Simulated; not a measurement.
# Ag2P2Ba2, PBE: a self-consistent calculation at fixed positions

Program: an electronic-structure code (development build), plane waves with its own PAW datasets. The cell is a known structure type with other elements put in, at an estimated volume. It was generated, and needn't be a real material.

## Input

Lengths are in Å, energies in eV and positions fractional. Keys for the starting density, mixing and convergence are left out.

```yaml
crystal:
  lattice:
    - [2.297108, 3.978703, 0.0]
    - [-2.297108, 3.978703, 0.0]
    - [0.0, 0.0, 8.716377]
  atoms:
    - { symbol: Ag, position: [0.0, 0.0, 0.0] }
    - { symbol: Ag, position: [0.0, 0.0, 0.5] }
    - { symbol: P, position: [0.3333, 0.3334, 0.75] }
    - { symbol: P, position: [0.6666, 0.6667, 0.25] }
    - { symbol: Ba, position: [0.3333, 0.3334, 0.25] }
    - { symbol: Ba, position: [0.6666, 0.6667, 0.75] }
kpoints:
  mp_grid: { grid: [5, 5, 2], shift: [0.0, 0.0, 0.5] }
magnetization:
  spin_polarized: false
scf:
  occupations: { method: fermi_dirac }
  lower_state_search: "off"
hamiltonian:
  pseudopotentials: { kind: paw }
  xc: pbe
basis:
  ecutwfc: 420
```

## Result

- Free energy: -28589.4672 eV per cell, -4764.9112 eV per atom (its zero depends on the PAW datasets)
- Energy extrapolated to zero smearing: -28589.4244 eV per cell
- Valence electrons: 68
- k-points at the start of the run: 9
- Spin: not polarised

Electrons near each atom are the smooth valence density's integral over a sphere (radii in Å: Ag 1.40, P 1.39, Ba 1.40). The spheres may overlap, only waves up to 11 Å⁻¹ are summed, and the values aren't ionic charges.

| Atom | Electrons |
|---|---|
| Ag 1 | 17.89 |
| Ag 2 | 17.89 |
| P 3 | 4.50 |
| P 4 | 4.50 |
| Ba 5 | 7.63 |
| Ba 6 | 7.63 |

Long-wave Fourier components of the smooth valence density, as its integral over the cell times exp(-iG·r), in electrons:

| h k l | d, Å | Re | Im |
|---|---|---|---|
| 0 0 2 | 4.358 | 12.8 | 0.00 |
| 0 1 0 | 3.979 | 21.7 | 0.00 |
| 1 0 0 | 3.979 | 21.7 | 0.00 |
| 1 1 0 | 3.979 | 21.7 | 0.00 |
| 0 1 1 | 3.619 | -3.57 | 0.00 |
| 0 1 -1 | 3.619 | 3.57 | 0.00 |
| 1 0 1 | 3.619 | -3.57 | 0.00 |
| 1 0 -1 | 3.619 | 3.57 | 0.00 |
| 1 1 1 | 3.619 | 3.57 | 0.00 |
| 1 1 -1 | 3.619 | -3.57 | 0.00 |
| 0 1 2 | 2.938 | 29.9 | 0.00 |
| 0 1 -2 | 2.938 | 29.9 | 0.00 |
| 1 0 2 | 2.938 | 29.9 | 0.00 |
| 1 0 -2 | 2.938 | 29.9 | 0.00 |

This state isn't known to be the ground state.
